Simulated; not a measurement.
# Li2O4H6, a composed functional: a self-consistent calculation at fixed positions

Program: an electronic-structure code (development build), plane waves with its own PAW datasets. The cell is a slab in vacuum. It was generated, and needn't be a real material.

## Input

Lengths are in Å, energies in eV and positions fractional. Keys for the starting density, mixing and convergence are left out.

```yaml
crystal:
  lattice:
    - [3.261855, 0.0, 0.0]
    - [1.145461, 5.409385, 0.0]
    - [0.0, 0.0, 13.556159]
  atoms:
    - { symbol: Li, position: [0.610153, 0.294101, 0.064908] }
    - { symbol: Li, position: [0.935696, 0.506878, 0.34401] }
    - { symbol: O, position: [0.957438, 0.166064, 0.315105] }
    - { symbol: O, position: [0.46795, 0.69553, 0.085872] }
    - { symbol: O, position: [0.142892, 0.17563, 0.108252] }
    - { symbol: O, position: [0.364857, 0.697575, 0.275945] }
    - { symbol: H, position: [0.673123, 0.168818, 0.293243] }
    - { symbol: H, position: [0.776569, 0.700045, 0.088881] }
    - { symbol: H, position: [0.108143, 0.175996, 0.184912] }
    - { symbol: H, position: [0.216623, 0.993012, 0.105644] }
    - { symbol: H, position: [0.395907, 0.663407, 0.194037] }
    - { symbol: H, position: [0.217451, 0.844715, 0.293815] }
kpoints:
  mp_grid: { grid: [6, 4, 1], shift: [0.0, 0.0, 0.0] }
magnetization:
  spin_polarized: false
scf:
  occupations: { method: fermi_dirac }
  lower_state_search: "off"
hamiltonian:
  pseudopotentials: { kind: paw }
  xc:
    exchange: { pbe: { weight: 1.0, kappa: 0.988, mu: 0.2159 } }
    correlation: pbesol
basis:
  ecutwfc: 420
```

## Result

- Free energy: -2786.6689 eV per cell, -232.2224 eV per atom (its zero depends on the PAW datasets)
- Energy extrapolated to zero smearing: -2786.6689 eV per cell
- Valence electrons: 36
- k-points at the start of the run: 14
- Spin: not polarised

Electrons near each atom are the smooth valence density's integral over a sphere (radii in Å: Li 1.40, O 0.95, H 0.66). The spheres may overlap, only waves up to 11 Å⁻¹ are summed, and the values aren't ionic charges.

| Atom | Electrons |
|---|---|
| Li 1 | 3.47 |
| Li 2 | 2.98 |
| O 3 | 5.80 |
| O 4 | 5.78 |
| O 5 | 6.00 |
| O 6 | 6.01 |
| H 7 | 1.06 |
| H 8 | 0.95 |
| H 9 | 0.87 |
| H 10 | 1.01 |
| H 11 | 0.77 |
| H 12 | 1.29 |

Long-wave Fourier components of the smooth valence density, as its integral over the cell times exp(-iG·r), in electrons:

| h k l | d, Å | Re | Im |
|---|---|---|---|
| 0 0 1 | 13.556 | 9.17 | -26.5 |
| 0 0 2 | 6.778 | -6.90 | -5.95 |
| 0 1 0 | 5.409 | -0.02 | -0.69 |
| 0 1 1 | 5.024 | 0.06 | 0.14 |
| 0 1 -1 | 5.024 | 0.41 | 0.68 |
| 0 0 3 | 4.519 | 7.50 | -5.96 |
| 0 1 2 | 4.228 | -0.01 | -2.26 |
| 0 1 -2 | 4.228 | -1.04 | -0.45 |
| 0 1 3 | 3.468 | -4.67 | -0.65 |
| 0 1 -3 | 3.468 | 2.09 | -0.49 |
| 0 0 4 | 3.389 | -5.37 | -18.1 |
| 1 0 0 | 3.191 | 0.06 | -5.63 |
| 1 0 1 | 3.106 | -9.69 | -4.49 |
| 1 0 -1 | 3.106 | -0.50 | -1.68 |

This state isn't known to be the ground state.
